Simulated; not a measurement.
# B6Cl6, r2SCAN: a self-consistent calculation at fixed positions

Program: an electronic-structure code (development build), plane waves with its own PAW datasets. The cell is a known structure type with other elements put in, at an estimated volume. It was generated, and needn't be a real material.

## Input

Lengths are in Å, energies in eV and positions fractional. Keys for the starting density, mixing and convergence are left out.

```yaml
crystal:
  lattice:
    - [3.451009, 0.0, 0.0]
    - [1.725505, -2.990957, 0.0]
    - [0.0, 0.0, -16.955558]
  atoms:
    - { symbol: B, position: [0.8327, 0.3346, 0.142] }
    - { symbol: B, position: [0.1673, 0.6654, 0.642] }
    - { symbol: B, position: [0.4993, 0.0014, 0.4759] }
    - { symbol: B, position: [0.5007, 0.9986, 0.9759] }
    - { symbol: B, position: [0.1643, 0.6714, 0.30876] }
    - { symbol: B, position: [0.8357, 0.3286, 0.80876] }
    - { symbol: Cl, position: [0.504, 0.992, 0.3497] }
    - { symbol: Cl, position: [0.496, 0.008, 0.8497] }
    - { symbol: Cl, position: [0.84, 0.32, 0.0183] }
    - { symbol: Cl, position: [0.16, 0.68, 0.5183] }
    - { symbol: Cl, position: [0.171, 0.658, 0.1832] }
    - { symbol: Cl, position: [0.829, 0.342, 0.6832] }
kpoints:
  mp_grid: { grid: [6, 6, 1], shift: [0.0, 0.5, 0.0] }
magnetization:
  spin_polarized: false
scf:
  occupations: { method: fermi_dirac }
  lower_state_search: "off"
hamiltonian:
  pseudopotentials: { kind: paw }
  xc: r2scan
basis:
  ecutwfc: 500
```

## Result

- Free energy: -7414.0494 eV per cell, -617.8374 eV per atom (its zero depends on the PAW datasets)
- Energy extrapolated to zero smearing: -7413.9681 eV per cell
- Valence electrons: 60
- k-points at the start of the run: 12
- Spin: not polarised

Electrons near each atom are the smooth valence density's integral over a sphere (radii in Å: B 1.15, Cl 1.28). The spheres may overlap, only waves up to 11 Å⁻¹ are summed, and the values aren't ionic charges.

| Atom | Electrons |
|---|---|
| B 1 | 2.57 |
| B 2 | 2.57 |
| B 3 | 2.54 |
| B 4 | 2.54 |
| B 5 | 2.55 |
| B 6 | 2.55 |
| Cl 7 | 6.38 |
| Cl 8 | 6.38 |
| Cl 9 | 6.40 |
| Cl 10 | 6.40 |
| Cl 11 | 6.39 |
| Cl 12 | 6.39 |

Long-wave Fourier components of the smooth valence density, as its integral over the cell times exp(-iG·r), in electrons:

| h k l | d, Å | Re | Im |
|---|---|---|---|
| 0 0 2 | 8.478 | -0.07 | -0.31 |
| 0 0 4 | 4.239 | -0.14 | -0.39 |
| 0 1 0 | 2.991 | 0.22 | 0.00 |
| 1 0 0 | 2.989 | 0.12 | 0.00 |
| 1 1 0 | 2.989 | 0.12 | 0.00 |
| 0 1 1 | 2.946 | 4.97 | -5.92 |
| 0 1 -1 | 2.946 | -4.97 | -5.92 |
| 1 0 1 | 2.944 | -4.86 | 5.18 |
| 1 0 -1 | 2.944 | 4.86 | 5.18 |
| 1 1 1 | 2.944 | 4.86 | -5.18 |
| 1 1 -1 | 2.944 | -4.86 | -5.18 |
| 0 0 6 | 2.826 | 19.1 | -5.82 |
| 0 1 2 | 2.821 | 0.93 | 10.0 |
| 0 1 -2 | 2.821 | 0.93 | -10.0 |

This state isn't known to be the ground state.
